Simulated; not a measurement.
# La4O12Mn4, PBE: a self-consistent calculation at fixed positions

Program: an electronic-structure code (development build), plane waves with its own PAW datasets. The cell is a slab in vacuum. It was generated, and needn't be a real material.

## Input

Lengths are in Å, energies in eV and positions fractional. Keys for the starting density, mixing and convergence are left out.

```yaml
crystal:
  lattice:
    - [5.493101, 0.0, 0.0]
    - [2.706295, -4.781629, 0.0]
    - [0.0, 0.0, 24.88279236]
  atoms:
    - { symbol: La, position: [0.590487, 0.518859, 0.48353783] }
    - { symbol: La, position: [0.949084, 0.880859, 0.6568905] }
    - { symbol: La, position: [0.899357, 0.861923, 0.38221173] }
    - { symbol: La, position: [0.20511, 0.242689, 0.55720412] }
    - { symbol: O, position: [0.368111, 0.91917, 0.36941177] }
    - { symbol: O, position: [0.687708, 0.280052, 0.56919223] }
    - { symbol: O, position: [0.115101, 0.986266, 0.4799851] }
    - { symbol: O, position: [0.451317, 0.352914, 0.65839847] }
    - { symbol: O, position: [0.855746, 0.427518, 0.40423044] }
    - { symbol: O, position: [0.165537, 0.841319, 0.57638759] }
    - { symbol: O, position: [0.405164, 0.824235, 0.65628962] }
    - { symbol: O, position: [0.029056, 0.548681, 0.4791964] }
    - { symbol: O, position: [0.356673, 0.429662, 0.38455737] }
    - { symbol: O, position: [0.664661, 0.800811, 0.57111236] }
    - { symbol: O, position: [0.586788, 0.037277, 0.47262862] }
    - { symbol: O, position: [0.959988, 0.341384, 0.65180666] }
    - { symbol: Mn, position: [0.280537, 0.248128, 0.43305727] }
    - { symbol: Mn, position: [0.571694, 0.575304, 0.61128459] }
    - { symbol: Mn, position: [0.621311, 0.528142, 0.34160153] }
    - { symbol: Mn, position: [0.948493, 0.892891, 0.52123] }
kpoints:
  mp_grid: { grid: [4, 4, 1], shift: [0.0, 0.0, 0.0] }
magnetization:
  spin_polarized: false
scf:
  occupations: { method: gaussian, width: 0.0149 }
  lower_state_search: "off"
hamiltonian:
  pseudopotentials: { kind: paw }
  xc: pbe
efield:
  axis: 3
  dipole_correction: true
basis:
  ecutwfc: 420
```

## Result

- Free energy: -47409.7161 eV per cell, -2370.4858 eV per atom (its zero depends on the PAW datasets)
- Energy extrapolated to zero smearing: -47409.7133 eV per cell
- Valence electrons: 176
- k-points at the start of the run: 10
- Spin: not polarised

Electrons near each atom are the smooth valence density's integral over a sphere (radii in Å: La 1.40, O 0.95, Mn 1.40). The spheres may overlap, only waves up to 11 Å⁻¹ are summed, and the values aren't ionic charges.

| Atom | Electrons |
|---|---|
| La 1 | 8.27 |
| La 2 | 8.16 |
| La 3 | 8.12 |
| La 4 | 8.25 |
| O 5 | 5.51 |
| O 6 | 5.73 |
| O 7 | 5.82 |
| O 8 | 5.48 |
| O 9 | 5.66 |
| O 10 | 5.80 |
| O 11 | 5.69 |
| O 12 | 5.71 |
| O 13 | 5.68 |
| O 14 | 5.67 |
| O 15 | 5.71 |
| O 16 | 5.49 |
| Mn 17 | 15.73 |
| Mn 18 | 16.44 |
| Mn 19 | 14.54 |
| Mn 20 | 16.33 |

Long-wave Fourier components of the smooth valence density, as its integral over the cell times exp(-iG·r), in electrons:

| h k l | d, Å | Re | Im |
|---|---|---|---|
| 0 0 1 | 24.883 | -140 | 5.88 |
| 0 0 2 | 12.441 | 58.7 | -6.10 |
| 0 0 3 | 8.294 | 12.2 | 1.02 |
| 0 0 4 | 6.221 | -34.4 | 3.56 |
| 0 0 5 | 4.977 | 13.7 | -3.01 |
| 0 1 0 | 4.782 | -10.6 | 5.79 |
| 1 0 0 | 4.780 | -8.34 | 5.02 |
| 1 1 0 | 4.746 | 12.6 | -9.18 |
| 0 1 1 | 4.696 | -1.42 | 3.49 |
| 0 1 -1 | 4.696 | 9.22 | -9.52 |
| 1 0 1 | 4.695 | 1.40 | 1.95 |
| 1 0 -1 | 4.695 | 2.72 | -5.82 |
| 1 1 1 | 4.662 | -7.59 | 12.0 |
| 1 1 -1 | 4.662 | -5.72 | -5.67 |

This state isn't known to be the ground state.
